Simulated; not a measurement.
# SnMn3N, PBEsol +U: a self-consistent calculation at fixed positions

Program: an electronic-structure code (development build), plane waves with its own PAW datasets. The cell is disordered. It was generated, and needn't be a real material.

## Input

Lengths are in Å, energies in eV and positions fractional. Keys for the starting density, mixing and convergence are left out.

```yaml
crystal:
  lattice:
    - [3.594191, 0.401568, 0.344538]
    - [0.302614, 4.854476, -0.024526]
    - [-0.37217, 0.184666, 3.960697]
  atoms:
    - { symbol: Sn, position: [0.906652, 0.865475, 0.994992] }
    - { symbol: Mn, position: [0.942321, 0.415149, 0.342413], spin: 4.5 }
    - { symbol: Mn, position: [0.470542, 0.516542, 0.815613], spin: -4.5 }
    - { symbol: Mn, position: [0.517311, 0.059704, 0.49141], spin: -4.5 }
    - { symbol: "N", position: [0.311546, 0.133857, 0.99013] }
kpoints:
  mp_grid: { grid: [5, 4, 5], shift: [0.0, 0.0, 0.5] }
magnetization:
  spin_polarized: true
scf:
  occupations: { method: fermi_dirac, width: 0.0476 }
hamiltonian:
  pseudopotentials: { kind: paw }
  xc: pbesol
  hubbard:
    projectors: all-electron-ortho-atomic
    sites: [{ species: Mn, l: d, u_eff: 6.09 }]
basis:
  ecutwfc: 420
```

## Result

- Free energy: -17923.0571 eV per cell, -3584.6114 eV per atom (its zero depends on the PAW datasets)
- Energy extrapolated to zero smearing: -17923.0497 eV per cell
- Valence electrons: 64
- k-points at the start of the run: 51
- Spin: collinear
- Total spin moment of the cell: about -3.6 μB

Electrons near each atom are the smooth valence density's integral over a sphere (radii in Å: Sn 1.40, Mn 1.40, N 1.02). The spheres may overlap, only waves up to 11 Å⁻¹ are summed, and the values aren't ionic charges. The spin moments are the program's own, from other spheres that don't overlap.

| Atom | Electrons | Spin moment, μB |
|---|---|---|
| Sn 1 | 12.81 | 0.02 |
| Mn 2 | 14.33 | 4.06 |
| Mn 3 | 14.60 | -3.31 |
| Mn 4 | 14.64 | -3.77 |
| N 5 | 4.89 | -0.01 |

Long-wave Fourier components of the smooth valence density, as its integral over the cell times exp(-iG·r), in electrons:

| h k l | d, Å | Re | Im |
|---|---|---|---|
| 0 1 0 | 4.789 | -1.68 | -4.73 |
| 0 0 1 | 3.980 | 0.38 | 0.97 |
| 1 0 0 | 3.579 | -5.57 | 4.87 |
| 1 1 0 | 3.136 | -7.48 | 4.86 |
| 0 1 1 | 3.115 | -6.87 | 8.65 |
| 0 1 -1 | 3.010 | 4.34 | 13.1 |
| 1 0 1 | 2.663 | 10.3 | -17.9 |
| 1 0 -1 | 2.660 | 1.19 | 13.0 |
| 1 -1 0 | 2.657 | -0.92 | -2.79 |
| 1 1 1 | 2.492 | 6.48 | 19.1 |
| 1 1 -1 | 2.436 | 19.2 | -7.67 |
| 0 2 0 | 2.394 | 18.4 | 3.54 |
| 1 -1 -1 | 2.229 | 23.5 | -16.2 |
| 1 -1 1 | 2.191 | 21.2 | 13.3 |

This state isn't known to be the ground state.
